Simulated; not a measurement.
# Si2LuRh2, r2SCAN: a self-consistent calculation at fixed positions

Program: an electronic-structure code (development build), plane waves with its own PAW datasets. The cell is a slab in vacuum. It was generated, and needn't be a real material.

## Input

Lengths are in Å, energies in eV and positions fractional. Keys for the starting density, mixing and convergence are left out.

```yaml
crystal:
  lattice:
    - [8.028159, 0.0, 0.0]
    - [0.89102, 3.928983, 0.0]
    - [0.0, 0.0, 18.3212601]
  atoms:
    - { symbol: Si, position: [0.512109, 0.246285, 0.51011505] }
    - { symbol: Si, position: [0.886461, 0.545513, 0.4901938] }
    - { symbol: Lu, position: [0.194112, 0.900392, 0.49647826] }
    - { symbol: Rh, position: [0.600188, 0.700766, 0.46394189], spin: 1.0 }
    - { symbol: Rh, position: [0.798651, 0.103106, 0.53605811], spin: 1.0 }
kpoints:
  mp_grid: { grid: [3, 5, 1], shift: [0.0, 0.0, 0.0] }
magnetization:
  spin_polarized: true
scf:
  occupations: { method: fermi_dirac, width: 0.0549 }
hamiltonian:
  pseudopotentials: { kind: paw }
  xc: r2scan
efield:
  axis: 3
  dipole_correction: true
  amplitude: 0.19
basis:
  ecutwfc: 500
```

## Result

- Free energy: -28850.2147 eV per cell, -5770.0429 eV per atom (its zero depends on the PAW datasets)
- Energy extrapolated to zero smearing: -28850.1926 eV per cell
- Valence electrons: 67
- k-points at the start of the run: 8
- Spin: collinear
- Total spin moment of the cell: about 0.1 μB

Electrons near each atom are the smooth valence density's integral over a sphere (radii in Å: Si 1.40, Lu 1.40, Rh 1.40). The spheres may overlap, only waves up to 11 Å⁻¹ are summed, and the values aren't ionic charges. The spin moments are the program's own, from other spheres that don't overlap.

| Atom | Electrons | Spin moment, μB |
|---|---|---|
| Si 1 | 3.65 | -0.03 |
| Si 2 | 3.70 | 0.03 |
| Lu 3 | 22.57 | 0.01 |
| Rh 4 | 16.45 | -0.10 |
| Rh 5 | 16.46 | 0.12 |

Long-wave Fourier components of the smooth valence density, as its integral over the cell times exp(-iG·r), in electrons:

| h k l | d, Å | Re | Im |
|---|---|---|---|
| 0 0 1 | 18.321 | -65.0 | -0.58 |
| 0 0 2 | 9.161 | 59.5 | 1.09 |
| 1 0 0 | 7.829 | -0.92 | 5.22 |
| 1 0 1 | 7.199 | -0.97 | -1.06 |
| 1 0 -1 | 7.199 | 2.29 | -7.81 |
| 0 0 3 | 6.107 | -51.5 | -1.51 |
| 1 0 2 | 5.952 | 3.15 | -4.10 |
| 1 0 -2 | 5.952 | -3.04 | 8.54 |
| 1 0 3 | 4.815 | -5.35 | 9.53 |
| 1 0 -3 | 4.815 | 3.17 | -7.51 |
| 0 0 4 | 4.580 | 42.3 | 1.84 |
| 1 0 4 | 3.954 | 7.33 | -14.5 |
| 1 0 -4 | 3.954 | -2.80 | 5.09 |
| 0 1 0 | 3.929 | 20.1 | 14.4 |

This state isn't known to be the ground state.
